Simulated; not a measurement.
# Ru4Si4Ce2, PBE: a self-consistent calculation at fixed positions

Program: an electronic-structure code (development build), plane waves with its own PAW datasets. The cell is strained, with displaced atoms. It was generated, and needn't be a real material.

## Input

Lengths are in Å, energies in eV and positions fractional. Keys for the starting density, mixing and convergence are left out.

```yaml
crystal:
  lattice:
    - [-2.221626, 5.913809, 4.753529]
    - [4.229352, -0.066027, -0.006759]
    - [2.089572, 2.123361, -5.004924]
  atoms:
    - { symbol: Ru, position: [0.398059, 0.256097, 0.879307] }
    - { symbol: Ru, position: [0.873221, 0.244461, 0.395278] }
    - { symbol: Ru, position: [0.132733, 0.720529, 0.637277] }
    - { symbol: Ru, position: [0.627413, 0.763156, 0.122559] }
    - { symbol: Si, position: [0.198956, 0.359762, 0.4377] }
    - { symbol: Si, position: [0.688235, 0.373256, 0.943615] }
    - { symbol: Si, position: [0.30854, 0.588383, 0.038871] }
    - { symbol: Si, position: [0.80347, 0.617257, 0.566148] }
    - { symbol: Ce, position: [0.987028, 0.996776, 0.986777] }
    - { symbol: Ce, position: [0.516745, 0.008383, 0.504162] }
kpoints:
  mp_grid: { grid: [3, 5, 4], shift: [0.0, 0.5, 0.0] }
magnetization:
  spin_polarized: false
scf:
  occupations: { method: fermi_dirac }
  lower_state_search: "off"
hamiltonian:
  pseudopotentials: { kind: paw }
  xc: pbe
basis:
  ecutwfc: 420
```

## Result

- Free energy: -39216.5839 eV per cell, -3921.6584 eV per atom (its zero depends on the PAW datasets)
- Energy extrapolated to zero smearing: -39216.3856 eV per cell
- Valence electrons: 104
- k-points at the start of the run: 31
- Spin: not polarised

Electrons near each atom are the smooth valence density's integral over a sphere (radii in Å: Ru 1.40, Si 1.40, Ce 1.40). The spheres may overlap, only waves up to 11 Å⁻¹ are summed, and the values aren't ionic charges.

| Atom | Electrons |
|---|---|
| Ru 1 | 15.58 |
| Ru 2 | 15.41 |
| Ru 3 | 15.43 |
| Ru 4 | 15.49 |
| Si 5 | 3.72 |
| Si 6 | 4.28 |
| Si 7 | 4.10 |
| Si 8 | 3.97 |
| Ce 9 | 9.36 |
| Ce 10 | 9.39 |

Long-wave Fourier components of the smooth valence density, as its integral over the cell times exp(-iG·r), in electrons:

| h k l | d, Å | Re | Im |
|---|---|---|---|
| 1 0 0 | 7.278 | -2.15 | 3.22 |
| 0 0 1 | 5.245 | 0.20 | 3.20 |
| 1 0 -1 | 4.932 | -36.2 | -0.90 |
| 1 -1 -1 | 3.892 | 9.61 | 0.19 |
| 0 1 0 | 3.879 | 6.27 | -1.01 |
| 1 0 1 | 3.798 | 6.02 | 0.26 |
| 1 -1 0 | 3.740 | -2.35 | 2.71 |
| 0 1 1 | 3.650 | 0.92 | -0.36 |
| 2 0 0 | 3.639 | 8.31 | -0.71 |
| 2 0 -1 | 3.458 | 3.09 | -1.97 |
| 2 -1 -1 | 3.250 | 4.63 | 1.20 |
| 1 1 0 | 3.176 | 0.00 | 4.68 |
| 2 -1 0 | 2.958 | -24.7 | 4.24 |
| 1 1 1 | 2.864 | -24.9 | 3.44 |

This state isn't known to be the ground state.
